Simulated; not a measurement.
# Ce2O6B2, a composed functional: a self-consistent calculation at fixed positions

Program: an electronic-structure code (development build), plane waves with its own PAW datasets. The cell is strained, with displaced atoms. It was generated, and needn't be a real material.

## Input

Lengths are in Å, energies in eV and positions fractional. Keys for the starting density, mixing and convergence are left out.

```yaml
crystal:
  lattice:
    - [6.168482, -0.056316, 0.041401]
    - [-0.045209, 5.029755, 0.004559]
    - [-1.191894, 0.014668, 3.896492]
  atoms:
    - { symbol: Ce, position: [0.802004, 0.266481, 0.609842] }
    - { symbol: Ce, position: [0.239683, 0.743808, 0.365192] }
    - { symbol: O, position: [0.378812, 0.22751, 0.275337] }
    - { symbol: O, position: [0.627772, 0.743961, 0.702012] }
    - { symbol: B, position: [0.202859, 0.267939, 0.990516] }
    - { symbol: B, position: [0.77754, 0.757677, 0.03631] }
    - { symbol: O, position: [0.170641, 0.021234, 0.839327] }
    - { symbol: O, position: [0.830034, 0.523528, 0.139737] }
    - { symbol: O, position: [0.810689, 0.971342, 0.146552] }
    - { symbol: O, position: [0.178539, 0.482263, 0.875516] }
kpoints:
  mp_grid: { grid: [3, 4, 5], shift: [0.0, 0.0, 0.5] }
magnetization:
  spin_polarized: false
scf:
  occupations: { method: gaussian, width: 0.0285 }
  lower_state_search: "off"
hamiltonian:
  pseudopotentials: { kind: paw }
  xc: { exchange: { rpbe: 0.67, slater: 0.33 }, correlation: vwn5 }
basis:
  ecutwfc: 420
```

## Result

- Free energy: -16880.5178 eV per cell, -1688.0518 eV per atom (its zero depends on the PAW datasets)
- Energy extrapolated to zero smearing: -16880.5130 eV per cell
- Valence electrons: 66
- k-points at the start of the run: 31
- Spin: not polarised

Electrons near each atom are the smooth valence density's integral over a sphere (radii in Å: Ce 1.40, O 0.95, B 1.15). The spheres may overlap, only waves up to 11 Å⁻¹ are summed, and the values aren't ionic charges.

| Atom | Electrons |
|---|---|
| Ce 1 | 9.31 |
| Ce 2 | 9.30 |
| O 3 | 5.89 |
| O 4 | 5.86 |
| B 5 | 6.69 |
| B 6 | 6.99 |
| O 7 | 5.91 |
| O 8 | 6.04 |
| O 9 | 6.13 |
| O 10 | 6.16 |

Long-wave Fourier components of the smooth valence density, as its integral over the cell times exp(-iG·r), in electrons:

| h k l | d, Å | Re | Im |
|---|---|---|---|
| 1 0 0 | 5.910 | 6.44 | -0.07 |
| 0 1 0 | 5.029 | -0.70 | 0.53 |
| 0 0 1 | 3.904 | 4.35 | -1.23 |
| 1 -1 0 | 3.862 | -0.41 | 1.18 |
| 1 1 0 | 3.799 | -1.70 | -1.96 |
| 1 0 -1 | 3.795 | 7.05 | -2.33 |
| 0 1 1 | 3.087 | -0.44 | -0.43 |
| 0 1 -1 | 3.081 | -0.77 | 0.52 |
| 1 -1 -1 | 3.048 | 16.1 | -1.54 |
| 1 1 -1 | 3.011 | -18.7 | 1.64 |
| 2 0 0 | 2.955 | -21.1 | 1.56 |
| 1 0 1 | 2.899 | 6.46 | 0.39 |
| 2 0 -1 | 2.768 | -20.5 | -2.65 |
| 2 -1 0 | 2.567 | -7.96 | 1.22 |

This state isn't known to be the ground state.
